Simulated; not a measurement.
# Al8Ti4, a composed functional: a self-consistent calculation at fixed positions

Program: an electronic-structure code (development build), plane waves with its own PAW datasets. The cell is a slab in vacuum. It was generated, and needn't be a real material.

## Input

Lengths are in Å, energies in eV and positions fractional. Keys for the starting density, mixing and convergence are left out.

```yaml
crystal:
  lattice:
    - [4.162799, 0.0, 0.0]
    - [-0.085105, -6.413342, 0.0]
    - [0.0, 0.0, 23.99306314]
  atoms:
    - { symbol: Al, position: [0.998557, 0.882155, 0.43616873] }
    - { symbol: Al, position: [0.038362, 0.669203, 0.59102197] }
    - { symbol: Al, position: [0.519855, 0.20251, 0.45925126] }
    - { symbol: Al, position: [0.538409, 0.008805, 0.61412607] }
    - { symbol: Al, position: [0.500743, 0.558265, 0.405044] }
    - { symbol: Al, position: [0.521432, 0.354516, 0.56091558] }
    - { symbol: Ti, position: [0.010904, 0.522376, 0.48602568] }
    - { symbol: Ti, position: [0.043047, 0.311861, 0.64573094] }
    - { symbol: Ti, position: [0.010351, 0.241877, 0.3792191] }
    - { symbol: Ti, position: [0.03166, 0.044761, 0.5334363] }
    - { symbol: Al, position: [0.518496, 0.983525, 0.35426906] }
    - { symbol: Al, position: [0.498985, 0.789278, 0.51034132] }
kpoints:
  mp_grid: { grid: [4, 3, 1], shift: [0.0, 0.0, 0.0] }
magnetization:
  spin_polarized: false
scf:
  occupations: { method: fermi_dirac, width: 0.0311 }
  lower_state_search: "off"
hamiltonian:
  pseudopotentials: { kind: paw }
  xc: { exchange: pbe, correlation: pbe }
efield:
  axis: 3
  dipole_correction: true
  amplitude: 0.009
basis:
  ecutwfc: 420
```

## Result

- Free energy: -14295.9125 eV per cell, -1191.3260 eV per atom (its zero depends on the PAW datasets)
- Energy extrapolated to zero smearing: -14295.8859 eV per cell
- Valence electrons: 72
- k-points at the start of the run: 7
- Spin: not polarised

Electrons near each atom are the smooth valence density's integral over a sphere (radii in Å: Al 1.40, Ti 1.40). The spheres may overlap, only waves up to 11 Å⁻¹ are summed, and the values aren't ionic charges.

| Atom | Electrons |
|---|---|
| Al 1 | 2.23 |
| Al 2 | 2.05 |
| Al 3 | 2.21 |
| Al 4 | 2.01 |
| Al 5 | 2.01 |
| Al 6 | 2.15 |
| Ti 7 | 10.90 |
| Ti 8 | 10.57 |
| Ti 9 | 10.72 |
| Ti 10 | 10.93 |
| Al 11 | 1.90 |
| Al 12 | 2.26 |

Long-wave Fourier components of the smooth valence density, as its integral over the cell times exp(-iG·r), in electrons:

| h k l | d, Å | Re | Im |
|---|---|---|---|
| 0 0 1 | 23.993 | -59.4 | 1.61 |
| 0 0 2 | 11.996 | 30.4 | -1.33 |
| 0 0 3 | 7.998 | -3.89 | -0.56 |
| 0 1 0 | 6.413 | -1.01 | -19.1 |
| 0 1 1 | 6.196 | 2.13 | 11.5 |
| 0 1 -1 | 6.196 | -0.55 | 14.1 |
| 0 0 4 | 5.998 | -6.19 | 1.62 |
| 0 1 2 | 5.656 | -0.87 | 1.07 |
| 0 1 -2 | 5.656 | 0.34 | 1.78 |
| 0 1 3 | 5.003 | -1.75 | -8.20 |
| 0 1 -3 | 5.003 | 1.71 | -18.8 |
| 0 0 5 | 4.799 | -0.21 | 0.51 |
| 0 1 4 | 4.381 | 2.11 | 4.87 |
| 0 1 -4 | 4.381 | -3.57 | 26.3 |

This state isn't known to be the ground state.
